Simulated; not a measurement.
# ErIn3, a composed functional: a self-consistent calculation at fixed positions

Program: an electronic-structure code (development build), plane waves with its own PAW datasets. The cell is a known structure type with other elements put in, at an estimated volume. It was generated, and needn't be a real material.

## Input

Lengths are in Å, energies in eV and positions fractional. Keys for the starting density, mixing and convergence are left out.

```yaml
crystal:
  lattice:
    - [4.480277, 0.0, 0.0]
    - [0.0, 4.480277, 0.0]
    - [0.0, 0.0, 4.480277]
  atoms:
    - { symbol: Er, position: [0.0, 0.0, 0.0] }
    - { symbol: In, position: [0.0, 0.5, 0.5] }
    - { symbol: In, position: [0.5, 0.0, 0.5] }
    - { symbol: In, position: [0.5, 0.5, 0.0] }
kpoints:
  mp_grid: { grid: [2, 2, 2], shift: [0, 0, 0] }
magnetization:
  spin_polarized: false
scf:
  occupations: { method: fermi_dirac, width: 0.116 }
hamiltonian:
  pseudopotentials: { kind: paw }
  xc: { exchange: pbesol, correlation: pbesol, exx: { coeff: 0.207 } }
basis:
  ecutwfc: 420
```

## Result

The hybrid ran on the mesh above. Its free energy and density were then corrected to a 4×4×4 mesh, by adding the change that a PBEsol run showed between the two meshes.

- Free energy: -28631.6433 eV per cell, -7157.9108 eV per atom (its zero depends on the PAW datasets)
- Valence electrons: 61
- Spin: not polarised

Electrons near each atom are the smooth valence density's integral over a sphere (radii in Å: Er 1.40, In 1.40). The spheres may overlap, only waves up to 11 Å⁻¹ are summed, and the values aren't ionic charges.

| Atom | Electrons |
|---|---|
| Er 1 | 20.16 |
| In 2 | 11.57 |
| In 3 | 11.55 |
| In 4 | 11.57 |

Long-wave Fourier components of the smooth valence density, as its integral over the cell times exp(-iG·r), in electrons:

| h k l | d, Å | Re | Im |
|---|---|---|---|
| 0 0 1 | 4.480 | 7.95 | 0.00 |
| 0 1 0 | 4.480 | 7.93 | 0.00 |
| 1 0 0 | 4.480 | 7.95 | 0.00 |
| 0 1 1 | 3.168 | 7.15 | 0.00 |
| 0 1 -1 | 3.168 | 7.15 | 0.00 |
| 1 0 1 | 3.168 | 7.09 | 0.00 |
| 1 0 -1 | 3.168 | 7.16 | 0.00 |
| 1 1 0 | 3.168 | 7.15 | 0.00 |
| 1 -1 0 | 3.168 | 7.15 | 0.00 |
| 1 1 1 | 2.587 | 32.7 | 0.00 |
| 1 1 -1 | 2.587 | 32.7 | 0.00 |
| 1 -1 1 | 2.587 | 32.7 | 0.00 |
| 1 -1 -1 | 2.587 | 32.7 | 0.00 |
| 0 0 2 | 2.240 | 28.2 | 0.00 |

A later search on this cell and these settings reached a lower state, so the state above isn't the ground state.
